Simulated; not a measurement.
# F24Zr4V4, revPBE: a self-consistent calculation at fixed positions

Program: an electronic-structure code (development build), plane waves with its own PAW datasets. The cell is a slab in vacuum. It was generated, and needn't be a real material.

## Input

Lengths are in Å, energies in eV and positions fractional. Keys for the starting density, mixing and convergence are left out.

```yaml
crystal:
  lattice:
    - [5.517867, 0.0, 0.0]
    - [2.720219, 4.779227, 0.0]
    - [0.0, 0.0, 34.15002659]
  atoms:
    - { symbol: F, position: [0.498062, 0.094837, 0.34982738] }
    - { symbol: F, position: [0.814674, 0.489305, 0.48208094] }
    - { symbol: F, position: [0.119709, 0.874499, 0.61698203] }
    - { symbol: F, position: [0.419543, 0.269825, 0.75109829] }
    - { symbol: F, position: [0.36238, 0.910735, 0.28208961] }
    - { symbol: F, position: [0.663459, 0.291036, 0.41616093] }
    - { symbol: F, position: [0.964782, 0.679599, 0.54976387] }
    - { symbol: F, position: [0.268615, 0.075027, 0.68336772] }
    - { symbol: F, position: [0.867052, 0.389199, 0.28485939] }
    - { symbol: F, position: [0.17123, 0.779117, 0.41819623] }
    - { symbol: F, position: [0.478158, 0.164108, 0.54998233] }
    - { symbol: F, position: [0.778065, 0.568366, 0.68499848] }
    - { symbol: F, position: [0.016078, 0.585061, 0.34773813] }
    - { symbol: F, position: [0.326532, 0.963045, 0.4810507] }
    - { symbol: F, position: [0.612029, 0.374323, 0.6177156] }
    - { symbol: F, position: [0.926429, 0.736223, 0.75057059] }
    - { symbol: F, position: [0.35676, 0.395871, 0.2833428] }
    - { symbol: F, position: [0.671613, 0.794253, 0.41742221] }
    - { symbol: F, position: [0.959716, 0.189037, 0.55152409] }
    - { symbol: F, position: [0.265495, 0.555861, 0.68445549] }
    - { symbol: F, position: [0.016549, 0.089383, 0.34983457] }
    - { symbol: F, position: [0.318373, 0.483917, 0.48125118] }
    - { symbol: F, position: [0.62455, 0.874872, 0.61657928] }
    - { symbol: F, position: [0.9347, 0.272131, 0.74983521] }
    - { symbol: Zr, position: [0.192439, 0.232033, 0.31547529] }
    - { symbol: Zr, position: [0.485839, 0.632008, 0.45011387] }
    - { symbol: Zr, position: [0.798466, 0.020567, 0.5855867] }
    - { symbol: Zr, position: [0.105074, 0.412852, 0.71662394] }
    - { symbol: V, position: [0.533464, 0.549055, 0.24890171] }
    - { symbol: V, position: [0.855189, 0.923631, 0.38330565] }
    - { symbol: V, position: [0.145199, 0.332032, 0.51704434] }
    - { symbol: V, position: [0.445977, 0.703822, 0.64820924] }
kpoints:
  mp_grid: { grid: [4, 4, 1], shift: [0.0, 0.5, 0.0] }
magnetization:
  spin_polarized: false
scf:
  occupations: { method: fermi_dirac, width: 0.1488 }
  lower_state_search: "off"
hamiltonian:
  pseudopotentials: { kind: paw }
  xc: revpbe
efield:
  axis: 3
  dipole_correction: true
basis:
  ecutwfc: 420
```

## Result

- Free energy: -47875.7035 eV per cell, -1496.1157 eV per atom (its zero depends on the PAW datasets)
- Energy extrapolated to zero smearing: -47874.4753 eV per cell
- Valence electrons: 268
- k-points at the start of the run: 8
- Spin: not polarised

Electrons near each atom are the smooth valence density's integral over a sphere (radii in Å: F 0.96, Zr 1.40, V 1.40). The spheres may overlap, only waves up to 11 Å⁻¹ are summed, and the values aren't ionic charges.

| Atom | Electrons |
|---|---|
| F 1 | 6.83 |
| F 2 | 6.82 |
| F 3 | 6.85 |
| F 4 | 6.69 |
| F 5 | 6.80 |
| F 6 | 6.77 |
| F 7 | 6.77 |
| F 8 | 6.77 |
| F 9 | 6.83 |
| F 10 | 6.86 |
| F 11 | 6.81 |
| F 12 | 6.81 |
| F 13 | 6.78 |
| F 14 | 6.80 |
| F 15 | 6.80 |
| F 16 | 6.67 |
| F 17 | 6.82 |
| F 18 | 6.82 |
| F 19 | 6.81 |
| F 20 | 6.86 |
| F 21 | 6.83 |
| F 22 | 6.86 |
| F 23 | 6.84 |
| F 24 | 6.72 |
| Zr 25 | 11.38 |
| Zr 26 | 11.40 |
| Zr 27 | 11.13 |
| Zr 28 | 11.58 |
| V 29 | 12.03 |
| V 30 | 12.77 |
| V 31 | 12.64 |
| V 32 | 12.67 |

Long-wave Fourier components of the smooth valence density, as its integral over the cell times exp(-iG·r), in electrons:

| h k l | d, Å | Re | Im |
|---|---|---|---|
| 0 0 1 | 34.150 | -158 | 3.78 |
| 0 0 2 | 17.075 | -17.3 | 0.98 |
| 0 0 3 | 11.383 | 49.6 | -4.12 |
| 0 0 4 | 8.537 | 15.8 | -1.12 |
| 0 0 5 | 6.830 | -24.8 | 2.08 |
| 0 0 6 | 5.692 | -15.6 | 5.21 |
| 0 0 7 | 4.879 | 12.7 | -3.66 |
| 1 0 0 | 4.795 | -0.19 | -11.4 |
| 0 1 0 | 4.779 | -17.9 | -6.15 |
| 1 1 0 | 4.762 | -7.90 | -6.43 |
| 1 0 1 | 4.749 | -0.65 | 13.9 |
| 1 0 -1 | 4.749 | -2.00 | -9.48 |
| 0 1 1 | 4.733 | -3.75 | -7.05 |
| 0 1 -1 | 4.733 | 1.37 | 1.95 |

This state isn't known to be the ground state.
